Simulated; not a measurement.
# I2O4Sr2Bi2, a composed functional: a self-consistent calculation at fixed positions

Program: an electronic-structure code (development build), plane waves with its own PAW datasets. The cell is strained, with displaced atoms. It was generated, and needn't be a real material.

## Input

Lengths are in Å, energies in eV and positions fractional. Keys for the starting density, mixing and convergence are left out.

```yaml
crystal:
  lattice:
    - [5.980718, -0.011097, 0.017788]
    - [3.003148, -6.911852, 0.02293]
    - [-0.017376, 0.011898, -5.830961]
  atoms:
    - { symbol: I, position: [0.742279, 0.51023, 0.732898] }
    - { symbol: I, position: [0.234617, 0.497185, 0.239125] }
    - { symbol: O, position: [0.260777, 0.973542, 0.001398] }
    - { symbol: O, position: [0.649617, 0.039203, 0.501288] }
    - { symbol: O, position: [0.723753, 0.985641, 0.015339] }
    - { symbol: O, position: [0.227326, 0.01785, 0.493692] }
    - { symbol: Sr, position: [0.394099, 0.21859, 0.781057] }
    - { symbol: Sr, position: [0.56946, 0.818222, 0.276184] }
    - { symbol: Bi, position: [0.020666, 0.887408, 0.740699] }
    - { symbol: Bi, position: [0.8914, 0.125593, 0.226312] }
kpoints:
  mp_grid: { grid: [4, 3, 3], shift: [0.0, 0.5, 0.5] }
magnetization:
  spin_polarized: false
scf:
  occupations: { method: fermi_dirac }
  lower_state_search: "off"
hamiltonian:
  pseudopotentials: { kind: paw }
  xc: { exchange: { slater: 0.73, rpw86: 0.27 }, correlation: pbe }
basis:
  ecutwfc: 420
```

## Result

- Free energy: -48102.0822 eV per cell, -4810.2082 eV per atom (its zero depends on the PAW datasets)
- Energy extrapolated to zero smearing: -48102.0822 eV per cell
- Valence electrons: 108
- k-points at the start of the run: 19
- Spin: not polarised

Electrons near each atom are the smooth valence density's integral over a sphere (radii in Å: I 1.40, O 0.95, Sr 1.40, Bi 1.40). The spheres may overlap, only waves up to 11 Å⁻¹ are summed, and the values aren't ionic charges.

| Atom | Electrons |
|---|---|
| I 1 | 15.06 |
| I 2 | 15.07 |
| O 3 | 5.51 |
| O 4 | 5.55 |
| O 5 | 5.63 |
| O 6 | 5.50 |
| Sr 7 | 8.10 |
| Sr 8 | 8.19 |
| Bi 9 | 12.62 |
| Bi 10 | 12.70 |

Long-wave Fourier components of the smooth valence density, as its integral over the cell times exp(-iG·r), in electrons:

| h k l | d, Å | Re | Im |
|---|---|---|---|
| 0 1 0 | 6.906 | 16.3 | -1.22 |
| 0 0 1 | 5.831 | 0.68 | -0.80 |
| 1 1 0 | 5.496 | 5.55 | 4.45 |
| 1 0 0 | 5.481 | 5.01 | 3.36 |
| 0 1 -1 | 4.464 | 4.12 | 0.88 |
| 0 1 1 | 4.446 | -2.17 | -1.99 |
| 1 1 -1 | 4.013 | -8.78 | 3.45 |
| 1 0 -1 | 4.001 | 12.5 | -2.75 |
| 1 0 1 | 3.986 | -8.90 | -0.32 |
| 1 1 1 | 3.985 | 12.3 | 3.18 |
| 1 2 0 | 3.655 | 13.7 | 1.01 |
| 1 -1 0 | 3.642 | 5.90 | 1.47 |
| 0 2 0 | 3.453 | 33.6 | -0.03 |
| 1 2 -1 | 3.106 | 44.8 | 0.39 |

This state isn't known to be the ground state.
